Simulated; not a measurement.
# CoO3Ca2Os4Si4La2, PBE: a self-consistent calculation at fixed positions

Program: an electronic-structure code (development build), plane waves with its own PAW datasets. The cell is a stack of two films. It was generated, and needn't be a real material.

## Input

Lengths are in Å, energies in eV and positions fractional. Keys for the starting density, mixing and convergence are left out.

```yaml
crystal:
  lattice:
    - [3.833146, -0.005077, 0.009026]
    - [0.104381, -3.822864, -0.01118]
    - [0.05166, 0.065376, 21.970863]
  atoms:
    - { symbol: Co, position: [0.245509, 0.301267, 0.193327] }
    - { symbol: O, position: [0.731409, 0.779578, 0.195776] }
    - { symbol: O, position: [0.334036, 0.358525, 0.125815] }
    - { symbol: Ca, position: [0.78834, 0.827452, 0.107372] }
    - { symbol: Ca, position: [0.788754, 0.851528, 0.281447] }
    - { symbol: O, position: [0.312551, 0.358738, 0.257462] }
    - { symbol: Os, position: [0.581841, 0.233027, 0.430452] }
    - { symbol: Os, position: [0.079752, 0.718703, 0.723493] }
    - { symbol: Os, position: [0.086106, 0.724288, 0.431433] }
    - { symbol: Os, position: [0.578818, 0.228809, 0.724202] }
    - { symbol: Si, position: [0.077113, 0.234328, 0.650634] }
    - { symbol: Si, position: [0.575768, 0.738654, 0.942275] }
    - { symbol: Si, position: [0.08704, 0.22506, 0.505221] }
    - { symbol: Si, position: [0.583053, 0.725748, 0.793581] }
    - { symbol: La, position: [0.58139, 0.715153, 0.577839] }
    - { symbol: La, position: [0.075558, 0.238264, 0.869129] }
kpoints:
  mp_grid: { grid: [5, 5, 1], shift: [0.0, 0.5, 0.0] }
magnetization:
  spin_polarized: false
scf:
  occupations: { method: fermi_dirac }
  lower_state_search: "off"
hamiltonian:
  pseudopotentials: { kind: paw }
  xc: pbe
basis:
  ecutwfc: 420
```

## Result

- Free energy: -71041.0578 eV per cell, -4440.0661 eV per atom (its zero depends on the PAW datasets)
- Energy extrapolated to zero smearing: -71040.7463 eV per cell
- Valence electrons: 157
- k-points at the start of the run: 13
- Spin: not polarised

Electrons near each atom are the smooth valence density's integral over a sphere (radii in Å: Co 1.39, O 0.95, Ca 1.40, Os 1.40, Si 1.40, La 1.40). The spheres may overlap, only waves up to 11 Å⁻¹ are summed, and the values aren't ionic charges.

| Atom | Electrons |
|---|---|
| Co 1 | 19.50 |
| O 2 | 5.69 |
| O 3 | 5.84 |
| Ca 4 | 8.69 |
| Ca 5 | 8.77 |
| O 6 | 5.98 |
| Os 7 | 14.74 |
| Os 8 | 15.06 |
| Os 9 | 14.75 |
| Os 10 | 15.05 |
| Si 11 | 3.74 |
| Si 12 | 2.92 |
| Si 13 | 3.66 |
| Si 14 | 3.84 |
| La 15 | 8.25 |
| La 16 | 8.24 |

Long-wave Fourier components of the smooth valence density, as its integral over the cell times exp(-iG·r), in electrons:

| h k l | d, Å | Re | Im |
|---|---|---|---|
| 0 0 1 | 21.970 | -20.0 | -8.17 |
| 0 0 2 | 10.985 | -31.9 | -9.63 |
| 0 0 3 | 7.324 | -24.2 | -24.9 |
| 0 0 4 | 5.493 | 9.94 | 46.7 |
| 0 0 5 | 4.394 | -1.67 | -3.67 |
| 1 0 0 | 3.832 | -1.62 | -4.89 |
| 0 1 0 | 3.823 | -4.76 | -4.86 |
| 1 0 1 | 3.778 | -2.81 | -1.55 |
| 1 0 -1 | 3.772 | 7.82 | -5.68 |
| 0 1 -1 | 3.770 | 4.29 | -7.38 |
| 0 1 1 | 3.762 | -4.70 | -3.61 |
| 0 0 6 | 3.662 | -33.5 | -8.10 |
| 1 0 2 | 3.623 | -3.79 | 13.7 |
| 0 1 -2 | 3.617 | 1.74 | 3.95 |

This state isn't known to be the ground state.
